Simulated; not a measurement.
# C2SH6, PBE: a self-consistent calculation at fixed positions

Program: an electronic-structure code (development build), plane waves with its own PAW datasets. The system is an isolated atom, molecule or cluster in a periodic box.

## Input

Lengths are in Å, energies in eV and positions fractional. Keys for the starting density, mixing and convergence are left out.

```yaml
crystal:
  lattice:
    - [14.348982, 0.0, 0.0]
    - [0.0, 12.930824, 0.0]
    - [0.0, 0.0, 14.6839]
  atoms:
    - { symbol: C, position: [0.444468422, 0.505895209, 0.424500072] }
    - { symbol: S, position: [0.446243334, 0.542051955, 0.540917369] }
    - { symbol: C, position: [0.571459543, 0.518828513, 0.559332889] }
    - { symbol: H, position: [0.391140153, 0.549164364, 0.382218837] }
    - { symbol: H, position: [0.433273789, 0.434037552, 0.409845266] }
    - { symbol: H, position: [0.515922497, 0.531687575, 0.398377256] }
    - { symbol: H, position: [0.586078113, 0.445487801, 0.567227832] }
    - { symbol: H, position: [0.608859847, 0.54542831, 0.505016934] }
    - { symbol: H, position: [0.591040422, 0.565962448, 0.617781163] }
kpoints:
  mp_grid: { grid: [1, 1, 1], shift: [0.0, 0.0, 0.0] }
magnetization:
  spin_polarized: false
scf:
  occupations: { method: fermi_dirac }
  lower_state_search: "off"
hamiltonian:
  pseudopotentials: { kind: paw }
  xc: pbe
basis:
  ecutwfc: 420
```

## Result

- Free energy: -1499.4756 eV per cell, -166.6084 eV per atom (its zero depends on the PAW datasets)
- Energy extrapolated to zero smearing: -1499.4756 eV per cell
- Valence electrons: 20
- k-points at the start of the run: 1
- Spin: not polarised

Electrons near each atom are the smooth valence density's integral over a sphere (radii in Å: C 1.06, S 1.32, H 0.66). The spheres may overlap, only waves up to 11 Å⁻¹ are summed, and the values aren't ionic charges.

| Atom | Electrons |
|---|---|
| C 1 | 4.59 |
| S 2 | 5.70 |
| C 3 | 4.69 |
| H 4 | 0.82 |
| H 5 | 1.05 |
| H 6 | 0.81 |
| H 7 | 1.03 |
| H 8 | 0.97 |
| H 9 | 0.87 |

Long-wave Fourier components of the smooth valence density, as its integral over the cell times exp(-iG·r), in electrons:

| h k l | d, Å | Re | Im |
|---|---|---|---|
| 0 0 1 | 14.684 | -17.7 | 0.52 |
| 1 0 0 | 14.349 | -17.7 | -0.93 |
| 0 1 0 | 12.931 | -18.8 | 2.57 |
| 1 0 1 | 10.263 | 13.9 | 0.38 |
| 1 0 -1 | 10.263 | 17.5 | 1.13 |
| 0 1 1 | 9.704 | 16.1 | -2.70 |
| 0 1 -1 | 9.704 | 17.1 | -1.87 |
| 1 1 0 | 9.606 | 16.8 | -1.43 |
| 1 -1 0 | 9.606 | 16.5 | 3.08 |
| 1 1 1 | 8.039 | -12.7 | 1.56 |
| 1 1 -1 | 8.039 | -17.0 | 1.14 |
| 1 -1 1 | 8.039 | -13.3 | -2.32 |
| 1 -1 -1 | 8.039 | -15.8 | -3.03 |
| 0 0 2 | 7.342 | 11.8 | -1.24 |

This state isn't known to be the ground state.
